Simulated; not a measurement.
# SmCl2, PBEsol +U with spin-orbit coupling: a self-consistent calculation at fixed positions

Program: an electronic-structure code (development build), plane waves with its own PAW datasets. The cell is a known structure type with other elements put in, at an estimated volume, with no exact symmetry. It was generated, and needn't be a real material.

## Input

Lengths are in Å, energies in eV and positions fractional. Keys for the starting density, mixing and convergence are left out.

```yaml
crystal:
  lattice:
    - [0.0, 3.46171536, 3.46171536]
    - [3.46171536, 0.0, 3.46171536]
    - [3.46171536, 3.46171536, 0.0]
  atoms:
    - { symbol: Sm, position: [0.000785944, 0.003637745, 0.990555791] }
    - { symbol: Cl, position: [0.236720539, 0.263965461, 0.255311309] }
    - { symbol: Cl, position: [0.728468151, 0.759285715, 0.752504831] }
kpoints:
  mp_grid: { grid: [5, 5, 5], shift: [0.0, 0.0, 0.0] }
magnetization:
  noncollinear: true
  spin_orbit: true
scf:
  occupations: { method: fermi_dirac }
hamiltonian:
  pseudopotentials: { kind: paw_fr }
  xc: pbesol
  hubbard:
    projectors: all-electron-ortho-atomic
    sites: [{ species: Sm, l: f, u_eff: 4.88 }]
basis:
  ecutwfc: 420
```

## Result

- Free energy: -10277.1950 eV per cell, -3425.7317 eV per atom (its zero depends on the PAW datasets)
- Energy extrapolated to zero smearing: -10277.1950 eV per cell
- Valence electrons: 30
- k-points at the start of the run: 63
- Spin: spinor wavefunctions, with every site's spin moment under 0.01 μB

Electrons near each atom are the smooth valence density's integral over a sphere (radii in Å: Sm 1.40, Cl 1.28). The spheres may overlap, only waves up to 11 Å⁻¹ are summed, and the values aren't ionic charges.

| Atom | Electrons |
|---|---|
| Sm 1 | 13.74 |
| Cl 2 | 6.24 |
| Cl 3 | 6.24 |

Eigenvalues of the Hubbard occupation matrices (spin and orbital together):

- Sm 1 4f: 0.00 0.00 0.00 0.00 0.00 0.00 0.00 0.00 0.99 0.99 0.99 0.99 0.99 0.99

Long-wave Fourier components of the smooth valence density, as its integral over the cell times exp(-iG·r), in electrons:

| h k l | d, Å | Re | Im |
|---|---|---|---|
| 0 0 1 | 3.997 | 10.9 | 0.65 |
| 0 1 0 | 3.997 | 10.8 | -0.24 |
| 1 0 0 | 3.997 | 10.7 | -0.08 |
| 1 1 1 | 3.997 | 11.5 | 0.35 |
| 0 1 1 | 3.462 | 1.55 | 1.20 |
| 1 0 1 | 3.462 | 1.53 | -0.18 |
| 1 1 0 | 3.462 | 1.52 | -0.59 |
| 0 1 -1 | 2.448 | 12.0 | -0.82 |
| 1 0 -1 | 2.448 | 12.0 | 0.20 |
| 1 1 2 | 2.448 | 12.0 | 0.59 |
| 1 2 1 | 2.448 | 12.0 | -0.24 |
| 1 -1 0 | 2.448 | 12.0 | 1.02 |
| 2 1 1 | 2.448 | 12.0 | 0.78 |
| 0 1 2 | 2.087 | 5.77 | 0.53 |

A later search on this cell and these settings reached a lower state, so the state above isn't the ground state. An open f shell has many self-consistent states, and a run often ends in a higher one.
